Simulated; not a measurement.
# Nb2S2C, a composed functional: a self-consistent calculation at fixed positions

Program: an electronic-structure code (development build), plane waves with its own PAW datasets. The cell matches entry 1532142 of the Crystallography Open Database, at 0.997 times its volume per atom.

## Input

Lengths are in Å, energies in eV and positions fractional. Keys for the starting density, mixing and convergence are left out.

```yaml
crystal:
  lattice:
    - [3.2658559, 0.0, 0.0]
    - [-1.63292795, 2.82831713, 0.0]
    - [0.0, 0.0, 8.53877956]
  atoms:
    - { symbol: Nb, position: [0.3333, 0.6667, 0.141], spin: 1.0 }
    - { symbol: Nb, position: [0.6667, 0.3333, 0.859], spin: 1.0 }
    - { symbol: S, position: [0.3333, 0.6667, 0.667] }
    - { symbol: S, position: [0.6667, 0.3333, 0.333] }
    - { symbol: C, position: [0.0, 0.0, 0.0] }
kpoints:
  mp_grid: { grid: [4, 4, 1], shift: [0, 0, 0] }
magnetization:
  spin_polarized: true
scf:
  occupations: { method: fermi_dirac }
hamiltonian:
  pseudopotentials: { kind: paw }
  xc: { preset: r2scan0, exx: 0.088 }
basis:
  ecutwfc: 500
```

## Result

The hybrid ran on the mesh above. Its free energy and density were then corrected to a 6×6×2 mesh, by adding the change that an r2SCAN run showed between the two meshes.

- Free energy: -11194.7588 eV per cell, -2238.9518 eV per atom (its zero depends on the PAW datasets)
- Valence electrons: 42
- k-points at the start of the run: 7
- Spin: collinear
- Total spin moment of the cell: about 0.2 μB

Electrons near each atom are the smooth valence density's integral over a sphere (radii in Å: Nb 1.40, S 1.32, C 1.06). The spheres may overlap, only waves up to 11 Å⁻¹ are summed, and the values aren't ionic charges. The spin moments are the program's own, from other spheres that don't overlap.

| Atom | Electrons | Spin moment, μB |
|---|---|---|
| Nb 1 | 11.53 | 0.05 |
| Nb 2 | 11.53 | 0.05 |
| S 3 | 5.43 | 0.02 |
| S 4 | 5.43 | 0.02 |
| C 5 | 4.01 | -0.01 |

Long-wave Fourier components of the smooth valence density, as its integral over the cell times exp(-iG·r), in electrons:

| h k l | d, Å | Re | Im |
|---|---|---|---|
| 0 0 1 | 8.539 | 13.2 | 0.00 |
| 0 0 2 | 4.269 | -4.51 | 0.00 |
| 0 0 3 | 2.846 | -4.11 | 0.00 |
| 1 0 0 | 2.828 | -6.40 | 0.00 |
| 0 1 0 | 2.828 | -6.40 | 0.00 |
| 1 -1 0 | 2.828 | -6.41 | 0.00 |
| 1 0 1 | 2.685 | -5.26 | 0.00 |
| 1 0 -1 | 2.685 | 4.10 | 0.00 |
| 0 1 1 | 2.685 | 4.10 | 0.00 |
| 0 1 -1 | 2.685 | -5.26 | 0.00 |
| 1 -1 1 | 2.685 | 4.10 | 0.00 |
| 1 -1 -1 | 2.685 | -5.26 | 0.00 |
| 1 0 2 | 2.358 | -7.02 | 0.00 |
| 1 0 -2 | 2.358 | 14.0 | 0.00 |

This state isn't known to be the ground state.
